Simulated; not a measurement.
# Te2Th2O2, r2SCAN: a self-consistent calculation at fixed positions

Program: an electronic-structure code (development build), plane waves with its own PAW datasets. The cell is a known structure type with other elements put in, at an estimated volume, with no exact symmetry. It was generated, and needn't be a real material.

## Input

Lengths are in Å, energies in eV and positions fractional. Keys for the starting density, mixing and convergence are left out.

```yaml
crystal:
  lattice:
    - [4.07155663, -0.02807657, -0.02071288]
    - [-0.02807657, 4.0680154, -0.06777808]
    - [-0.03792441, -0.12409677, 7.40367745]
  atoms:
    - { symbol: Te, position: [0.252229, 0.300341, 0.615955] }
    - { symbol: Te, position: [0.725103, 0.762645, 0.351481] }
    - { symbol: Th, position: [0.186736, 0.231881, 0.132318] }
    - { symbol: Th, position: [0.736037, 0.708892, 0.804371] }
    - { symbol: O, position: [0.772161, 0.299518, 0.979569] }
    - { symbol: O, position: [0.192074, 0.773108, 0.990296] }
kpoints:
  mp_grid: { grid: [5, 5, 3], shift: [0.0, 0.5, 0.0] }
magnetization:
  spin_polarized: false
scf:
  occupations: { method: fermi_dirac, width: 0.0473 }
  lower_state_search: "off"
hamiltonian:
  pseudopotentials: { kind: paw }
  xc: r2scan
basis:
  ecutwfc: 500
```

## Result

- Free energy: -41626.1293 eV per cell, -6937.6882 eV per atom (its zero depends on the PAW datasets)
- Energy extrapolated to zero smearing: -41626.1293 eV per cell
- Valence electrons: 68
- k-points at the start of the run: 38
- Spin: not polarised

Electrons near each atom are the smooth valence density's integral over a sphere (radii in Å: Te 1.40, Th 1.40, O 0.95). The spheres may overlap, only waves up to 11 Å⁻¹ are summed, and the values aren't ionic charges.

| Atom | Electrons |
|---|---|
| Te 1 | 14.38 |
| Te 2 | 14.32 |
| Th 3 | 8.84 |
| Th 4 | 8.70 |
| O 5 | 5.92 |
| O 6 | 5.86 |

Long-wave Fourier components of the smooth valence density, as its integral over the cell times exp(-iG·r), in electrons:

| h k l | d, Å | Re | Im |
|---|---|---|---|
| 0 0 1 | 7.400 | 1.68 | 1.01 |
| 1 0 0 | 4.071 | 2.48 | 0.59 |
| 0 1 0 | 4.066 | -4.47 | 0.59 |
| 0 0 2 | 3.700 | 2.90 | -0.57 |
| 0 1 -1 | 3.615 | -6.16 | 4.52 |
| 1 0 -1 | 3.583 | -2.29 | 0.89 |
| 1 0 1 | 3.551 | 11.9 | -0.06 |
| 0 1 1 | 3.514 | 8.54 | -5.09 |
| 1 -1 0 | 2.897 | 16.3 | 2.32 |
| 1 1 0 | 2.857 | -15.5 | -1.62 |
| 0 1 -2 | 2.784 | 21.0 | -7.65 |
| 1 0 -2 | 2.753 | 25.1 | -3.33 |
| 1 0 2 | 2.724 | -19.5 | -7.66 |
| 1 -1 1 | 2.713 | -14.6 | -6.80 |

This state isn't known to be the ground state.
